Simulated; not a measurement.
# Br2Ir2O6, r2SCAN: a self-consistent calculation at fixed positions

Program: an electronic-structure code (development build), plane waves with its own PAW datasets. The cell is a known structure type with other elements put in, at an estimated volume. It was generated, and needn't be a real material.

## Input

Lengths are in Å, energies in eV and positions fractional. Keys for the starting density, mixing and convergence are left out.

```yaml
crystal:
  lattice:
    - [3.19641157, 0.0, 0.0]
    - [1.59820579, -5.03581943, 0.0]
    - [0.0, 0.0, -7.43879023]
  atoms:
    - { symbol: Br, position: [0.25034, 0.49932, 0.75] }
    - { symbol: Br, position: [0.74966, 0.50068, 0.25] }
    - { symbol: Ir, position: [0.0, 0.0, 0.0] }
    - { symbol: Ir, position: [0.0, 0.0, 0.5] }
    - { symbol: O, position: [0.92551, 0.14898, 0.75] }
    - { symbol: O, position: [0.07449, 0.85102, 0.25] }
    - { symbol: O, position: [0.62667, 0.74666, 0.94975] }
    - { symbol: O, position: [0.37333, 0.25334, 0.44975] }
    - { symbol: O, position: [0.37333, 0.25334, 0.05025] }
    - { symbol: O, position: [0.62667, 0.74666, 0.55025] }
kpoints:
  mp_grid: { grid: [6, 4, 3], shift: [0.5, 0.5, 0.0] }
magnetization:
  spin_polarized: false
scf:
  occupations: { method: fermi_dirac }
  lower_state_search: "off"
hamiltonian:
  pseudopotentials: { kind: paw }
  xc: r2scan
basis:
  ecutwfc: 500
```

## Result

- Free energy: -32877.6808 eV per cell, -3287.7681 eV per atom (its zero depends on the PAW datasets)
- Energy extrapolated to zero smearing: -32877.5358 eV per cell
- Valence electrons: 84
- k-points at the start of the run: 24
- Spin: not polarised

Electrons near each atom are the smooth valence density's integral over a sphere (radii in Å: Br 1.40, Ir 1.40, O 0.95). The spheres may overlap, only waves up to 11 Å⁻¹ are summed, and the values aren't ionic charges.

| Atom | Electrons |
|---|---|
| Br 1 | 5.83 |
| Br 2 | 5.83 |
| Ir 3 | 16.15 |
| Ir 4 | 16.15 |
| O 5 | 5.61 |
| O 6 | 5.61 |
| O 7 | 5.55 |
| O 8 | 5.55 |
| O 9 | 5.55 |
| O 10 | 5.55 |

Long-wave Fourier components of the smooth valence density, as its integral over the cell times exp(-iG·r), in electrons:

| h k l | d, Å | Re | Im |
|---|---|---|---|
| 0 1 0 | 5.036 | 23.2 | 0.00 |
| 0 1 1 | 4.170 | 1.83 | 0.00 |
| 0 1 -1 | 4.170 | -1.83 | 0.00 |
| 0 0 2 | 3.719 | 21.8 | 0.00 |
| 1 0 0 | 3.047 | 15.3 | 0.00 |
| 1 1 0 | 3.047 | 15.3 | 0.00 |
| 0 1 2 | 2.992 | 19.4 | 0.00 |
| 0 1 -2 | 2.992 | 19.4 | 0.00 |
| 1 0 1 | 2.819 | -2.65 | 0.00 |
| 1 0 -1 | 2.819 | 2.65 | 0.00 |
| 1 1 1 | 2.819 | 2.65 | 0.00 |
| 1 1 -1 | 2.819 | -2.65 | 0.00 |
| 0 2 0 | 2.518 | 2.32 | 0.00 |
| 0 2 1 | 2.385 | 7.05 | 0.00 |

This state isn't known to be the ground state.
